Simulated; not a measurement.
# Ti2N2Br2, PBEsol with spin-orbit coupling: a self-consistent calculation at fixed positions

Program: an electronic-structure code (development build), plane waves with its own PAW datasets. The cell is strained, with displaced atoms. It was generated, and needn't be a real material.

## Input

Lengths are in Å, energies in eV and positions fractional. Keys for the starting density, mixing and convergence are left out.

```yaml
crystal:
  lattice:
    - [3.984719, 0.055653, 0.030632]
    - [0.047462, 3.325943, 0.032678]
    - [0.064992, 0.081301, 8.356064]
  atoms:
    - { symbol: Ti, position: [0.974993, 0.539224, 0.067098], spin: 1, spin_axis: [0.00778, 0.00973, 0.99992] }
    - { symbol: Ti, position: [0.471602, 0.95925, 0.949041], spin: 1, spin_axis: [0.00778, 0.00973, 0.99992] }
    - { symbol: "N", position: [0.992969, 0.973604, 0.931466] }
    - { symbol: "N", position: [0.506087, 0.477208, 0.052594] }
    - { symbol: Br, position: [0.96855, 0.058274, 0.347977] }
    - { symbol: Br, position: [0.529836, 0.563703, 0.65249] }
kpoints:
  mp_grid: { grid: [5, 5, 2], shift: [0.5, 0.0, 0.5] }
magnetization:
  noncollinear: true
  spin_orbit: true
scf:
  occupations: { method: cold, width: 0.2302 }
hamiltonian:
  pseudopotentials: { kind: paw_fr }
  xc: pbesol
basis:
  ecutwfc: 420
```

## Result

- Free energy: -11185.0933 eV per cell, -1864.1822 eV per atom (its zero depends on the PAW datasets)
- Energy extrapolated to zero smearing: -11185.0882 eV per cell
- Valence electrons: 48
- k-points at the start of the run: 50
- Spin: spinor wavefunctions, with every site's spin moment under 0.01 μB

Electrons near each atom are the smooth valence density's integral over a sphere (radii in Å: Ti 1.40, N 1.02, Br 1.40). The spheres may overlap, only waves up to 11 Å⁻¹ are summed, and the values aren't ionic charges.

| Atom | Electrons |
|---|---|
| Ti 1 | 11.81 |
| Ti 2 | 12.06 |
| N 3 | 5.01 |
| N 4 | 5.13 |
| Br 5 | 5.95 |
| Br 6 | 5.90 |

Long-wave Fourier components of the smooth valence density, as the integral over the cell of the density times exp(-iG·r), in electrons:

| h k l | d, Å | Re | Im |
|---|---|---|---|
| 0 0 1 | 8.354 | 22.1 | -0.57 |
| 0 0 2 | 4.177 | 16.0 | -0.71 |
| 1 0 0 | 3.983 | 0.04 | 1.74 |
| 1 0 1 | 3.617 | 0.56 | -9.63 |
| 1 0 -1 | 3.575 | -1.42 | 8.11 |
| 0 1 0 | 3.325 | -0.01 | 4.13 |
| 0 1 1 | 3.110 | -2.08 | 6.62 |
| 0 1 -1 | 3.069 | 2.19 | 0.32 |
| 1 0 2 | 2.905 | 0.10 | -0.40 |
| 1 0 -2 | 2.861 | -2.91 | -0.39 |
| 0 0 3 | 2.785 | 13.7 | -0.54 |
| 0 1 2 | 2.626 | 1.43 | 18.7 |
| 1 1 0 | 2.588 | -2.46 | -2.69 |
| 0 1 -2 | 2.577 | -0.52 | -13.4 |

This state isn't known to be the ground state.
